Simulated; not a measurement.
# Zn2As2Lu, HSE06: a self-consistent calculation at fixed positions

Program: an electronic-structure code (development build), plane waves with its own PAW datasets. The cell is a known structure type with other elements put in, then strained and with its atoms displaced. It was generated, and needn't be a real material.

## Input

Lengths are in Å, energies in eV and positions fractional. Keys for the starting density, mixing and convergence are left out.

```yaml
crystal:
  lattice:
    - [1.971008, 3.514476, 0.170478]
    - [-2.025192, 3.545759, 0.003329]
    - [0.28297, 0.16988, 7.454351]
  atoms:
    - { symbol: Zn, position: [0.37489, 0.30912, 0.64377] }
    - { symbol: Zn, position: [0.659492, 0.615034, 0.3856] }
    - { symbol: As, position: [0.330235, 0.369479, 0.272015] }
    - { symbol: As, position: [0.744553, 0.622748, 0.747292] }
    - { symbol: Lu, position: [0.031805, 0.972901, 0.002583] }
kpoints:
  mp_grid: { grid: [3, 3, 2], shift: [0, 0, 0] }
magnetization:
  spin_polarized: false
scf:
  occupations: { method: fermi_dirac }
hamiltonian:
  pseudopotentials: { kind: paw }
  xc: hse06
basis:
  ecutwfc: 420
```

## Result

The hybrid ran on the mesh above. Its free energy and density were then corrected to a 5×5×3 mesh, by adding the change that a PBE run showed between the two meshes.

- Free energy: -31086.8127 eV per cell, -6217.3625 eV per atom (its zero depends on the PAW datasets)
- Valence electrons: 79
- k-points at the start of the run: 10
- Spin: not polarised

Electrons near each atom are the smooth valence density's integral over a sphere (radii in Å: Zn 1.40, As 1.40, Lu 1.40). The spheres may overlap, only waves up to 11 Å⁻¹ are summed, and the values aren't ionic charges.

| Atom | Electrons |
|---|---|
| Zn 1 | 11.38 |
| Zn 2 | 11.38 |
| As 3 | 14.28 |
| As 4 | 14.32 |
| Lu 5 | 22.69 |

Long-wave Fourier components of the smooth valence density, as its integral over the cell times exp(-iG·r), in electrons:

| h k l | d, Å | Re | Im |
|---|---|---|---|
| 0 0 1 | 7.429 | 5.62 | 1.15 |
| 0 0 2 | 3.715 | -4.29 | 2.31 |
| 1 1 0 | 3.527 | 2.58 | 1.17 |
| 0 1 0 | 3.498 | -7.41 | 0.32 |
| 1 0 0 | 3.444 | 1.11 | -1.08 |
| 1 1 1 | 3.248 | 27.4 | -6.28 |
| 1 0 1 | 3.241 | 15.5 | -1.47 |
| 0 1 -1 | 3.223 | 30.3 | 3.55 |
| 1 1 -1 | 3.128 | 15.5 | 5.73 |
| 0 1 1 | 3.110 | 20.5 | 5.64 |
| 1 0 -1 | 3.019 | 34.1 | -6.55 |
| 1 0 2 | 2.651 | 11.4 | -2.94 |
| 1 1 2 | 2.622 | 37.1 | -3.93 |
| 0 1 -2 | 2.608 | 37.8 | 10.1 |

This state isn't known to be the ground state.
